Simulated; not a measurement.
# Tl12Lu6S18, a composed functional: a self-consistent calculation at fixed positions

Program: an electronic-structure code (development build), plane waves with its own PAW datasets. The cell is a slab in vacuum. It was generated, and needn't be a real material.

## Input

Lengths are in Å, energies in eV and positions fractional. Keys for the starting density, mixing and convergence are left out.

```yaml
crystal:
  lattice:
    - [3.694354, 0.0, 0.0]
    - [0.514078, -13.825575, 0.0]
    - [0.0, 0.0, 32.55741102]
  atoms:
    - { symbol: Tl, position: [0.230956, 0.648055, 0.35745781] }
    - { symbol: Tl, position: [0.214902, 0.07485, 0.53992175] }
    - { symbol: Tl, position: [0.207678, 0.503442, 0.72678491] }
    - { symbol: Tl, position: [0.741498, 0.771085, 0.27471462] }
    - { symbol: Tl, position: [0.722638, 0.202393, 0.45961457] }
    - { symbol: Tl, position: [0.712975, 0.62675, 0.64366745] }
    - { symbol: Tl, position: [0.255021, 0.317949, 0.36066719] }
    - { symbol: Tl, position: [0.216724, 0.746456, 0.54448658] }
    - { symbol: Tl, position: [0.216832, 0.169993, 0.730713] }
    - { symbol: Tl, position: [0.754023, 0.103615, 0.26774111] }
    - { symbol: Tl, position: [0.741077, 0.536369, 0.45440306] }
    - { symbol: Tl, position: [0.694713, 0.959839, 0.63574752] }
    - { symbol: Lu, position: [0.232071, 0.980193, 0.35923638] }
    - { symbol: Lu, position: [0.216442, 0.408881, 0.54527484] }
    - { symbol: Lu, position: [0.207007, 0.836222, 0.72949333] }
    - { symbol: Lu, position: [0.750901, 0.442784, 0.27125188] }
    - { symbol: Lu, position: [0.731907, 0.871807, 0.45379199] }
    - { symbol: Lu, position: [0.731374, 0.295765, 0.63950421] }
    - { symbol: S, position: [0.251242, 0.94776, 0.28049249] }
    - { symbol: S, position: [0.234091, 0.366518, 0.46494613] }
    - { symbol: S, position: [0.223347, 0.796888, 0.65174636] }
    - { symbol: S, position: [0.737171, 0.483769, 0.34844822] }
    - { symbol: S, position: [0.72301, 0.905646, 0.53408758] }
    - { symbol: S, position: [0.726018, 0.329565, 0.71644553] }
    - { symbol: S, position: [0.244193, 0.314309, 0.2685095] }
    - { symbol: S, position: [0.23178, 0.742036, 0.45290767] }
    - { symbol: S, position: [0.223975, 0.167935, 0.63574835] }
    - { symbol: S, position: [0.740002, 0.116828, 0.36356274] }
    - { symbol: S, position: [0.729008, 0.538546, 0.54777544] }
    - { symbol: S, position: [0.697156, 0.966586, 0.73205189] }
    - { symbol: S, position: [0.240178, 0.576375, 0.26107727] }
    - { symbol: S, position: [0.231279, 0.997857, 0.44508131] }
    - { symbol: S, position: [0.2219, 0.425033, 0.63012781] }
    - { symbol: S, position: [0.742282, 0.849947, 0.37044932] }
    - { symbol: S, position: [0.720335, 0.283489, 0.55452622] }
    - { symbol: S, position: [0.696643, 0.708389, 0.73892273] }
kpoints:
  mp_grid: { grid: [5, 2, 1], shift: [0.0, 0.5, 0.0] }
magnetization:
  spin_polarized: false
scf:
  occupations: { method: fermi_dirac, width: 0.0624 }
  lower_state_search: "off"
hamiltonian:
  pseudopotentials: { kind: paw }
  xc: { exchange: r2scan, correlation: pbe }
efield:
  axis: 3
  dipole_correction: true
  amplitude: -0.022
basis:
  ecutwfc: 500
```

## Result

- Free energy: -242272.2464 eV per cell, -6729.7846 eV per atom (its zero depends on the PAW datasets)
- Energy extrapolated to zero smearing: -242272.1137 eV per cell
- Valence electrons: 414
- k-points at the start of the run: 5
- Spin: not polarised

Electrons near each atom are the smooth valence density's integral over a sphere (radii in Å: Tl 1.40, Lu 1.40, S 1.32). The spheres may overlap, only waves up to 11 Å⁻¹ are summed, and the values aren't ionic charges.

| Atom | Electrons |
|---|---|
| Tl 1 | 11.14 |
| Tl 2 | 11.14 |
| Tl 3 | 11.12 |
| Tl 4 | 11.12 |
| Tl 5 | 11.14 |
| Tl 6 | 11.13 |
| Tl 7 | 11.13 |
| Tl 8 | 11.14 |
| Tl 9 | 11.13 |
| Tl 10 | 11.14 |
| Tl 11 | 11.13 |
| Tl 12 | 11.13 |
| Lu 13 | 22.93 |
| Lu 14 | 23.00 |
| Lu 15 | 22.96 |
| Lu 16 | 22.94 |
| Lu 17 | 23.01 |
| Lu 18 | 23.03 |
| S 19 | 5.30 |
| S 20 | 5.26 |
| S 21 | 5.28 |
| S 22 | 5.29 |
| S 23 | 5.28 |
| S 24 | 5.30 |
| S 25 | 5.37 |
| S 26 | 5.36 |
| S 27 | 5.37 |
| S 28 | 5.31 |
| S 29 | 5.36 |
| S 30 | 5.34 |
| S 31 | 5.31 |
| S 32 | 5.43 |
| S 33 | 5.41 |
| S 34 | 5.42 |
| S 35 | 5.44 |
| S 36 | 5.35 |

Long-wave Fourier components of the smooth valence density, as its integral over the cell times exp(-iG·r), in electrons:

| h k l | d, Å | Re | Im |
|---|---|---|---|
| 0 0 1 | 32.557 | -237 | -0.53 |
| 0 0 2 | 16.279 | -41.1 | 0.42 |
| 0 1 0 | 13.826 | 2.01 | -1.57 |
| 0 1 1 | 12.726 | -3.56 | 4.89 |
| 0 1 -1 | 12.726 | -5.09 | 4.99 |
| 0 0 3 | 10.852 | 77.3 | 0.38 |
| 0 1 2 | 10.538 | -20.4 | 23.1 |
| 0 1 -2 | 10.538 | 28.7 | -32.8 |
| 0 1 3 | 8.537 | 46.4 | -56.2 |
| 0 1 -3 | 8.537 | -35.9 | 40.7 |
| 0 0 4 | 8.139 | 46.6 | -0.98 |
| 0 1 4 | 7.014 | -33.4 | 42.1 |
| 0 1 -4 | 7.014 | 5.48 | -5.85 |
| 0 2 0 | 6.913 | 12.7 | 69.2 |

This state isn't known to be the ground state.
